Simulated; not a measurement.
# Mn2Ni2, a composed functional: a self-consistent calculation at fixed positions

Program: an electronic-structure code (development build), plane waves with its own PAW datasets. The cell is a known structure type with other elements put in, at an estimated volume. It was generated, and needn't be a real material.

## Input

Lengths are in Å, energies in eV and positions fractional. Keys for the starting density, mixing and convergence are left out.

```yaml
crystal:
  lattice:
    - [3.73566087, 0.0, 0.0]
    - [0.0, 3.73566087, 0.0]
    - [0.0, 0.0, 3.53022346]
  atoms:
    - { symbol: Mn, position: [0.0, 0.5, 0.5], spin: 4.5 }
    - { symbol: Mn, position: [0.5, 0.0, 0.5], spin: -4.5 }
    - { symbol: Ni, position: [0.0, 0.0, 0.0], spin: 2.0 }
    - { symbol: Ni, position: [0.5, 0.5, 0.0], spin: -2.0 }
kpoints:
  mp_grid: { grid: [3, 3, 3], shift: [0, 0, 0] }
magnetization:
  spin_polarized: true
scf:
  occupations: { method: fermi_dirac }
hamiltonian:
  pseudopotentials: { kind: paw }
  xc:
    exchange: hjs_pbesol
    correlation: pbesol
    exx: { coeff: 0.297, omega: 0.23 }
basis:
  ecutwfc: 420
```

## Result

The hybrid ran on the mesh above. Its free energy and density were then corrected to a 5×5×5 mesh, by adding the change that a PBEsol run showed between the two meshes.

- Free energy: -19386.1617 eV per cell, -4846.5404 eV per atom (its zero depends on the PAW datasets)
- Valence electrons: 66
- k-points at the start of the run: 8
- Spin: collinear
- Total spin moment of the cell: about 0.0 μB

Electrons near each atom are the smooth valence density's integral over a sphere (radii in Å: Mn 1.40, Ni 1.38). The spheres may overlap, only waves up to 11 Å⁻¹ are summed, and the values aren't ionic charges. The spin moments are the program's own, from other spheres that don't overlap.

| Atom | Electrons | Spin moment, μB |
|---|---|---|
| Mn 1 | 14.46 | 4.10 |
| Mn 2 | 14.46 | -4.10 |
| Ni 3 | 17.94 | 0.00 |
| Ni 4 | 17.94 | 0.00 |

Long-wave Fourier components of the smooth valence density, as its integral over the cell times exp(-iG·r), in electrons:

| h k l | d, Å | Re | Im |
|---|---|---|---|
| 0 0 1 | 3.530 | 6.84 | 0.00 |
| 1 1 0 | 2.642 | 6.62 | 0.00 |
| 1 -1 0 | 2.642 | 6.62 | 0.00 |
| 1 1 1 | 2.115 | 37.7 | 0.00 |
| 1 1 -1 | 2.115 | 37.7 | 0.00 |
| 1 -1 1 | 2.115 | 37.7 | 0.00 |
| 1 -1 -1 | 2.115 | 37.7 | 0.00 |
| 0 2 0 | 1.868 | 33.7 | 0.00 |
| 2 0 0 | 1.868 | 33.7 | 0.00 |
| 0 0 2 | 1.765 | 31.8 | 0.00 |
| 0 2 1 | 1.651 | 5.50 | 0.00 |
| 0 2 -1 | 1.651 | 5.50 | 0.00 |
| 2 0 1 | 1.651 | 5.50 | 0.00 |
| 2 0 -1 | 1.651 | 5.50 | 0.00 |

This state isn't known to be the ground state.
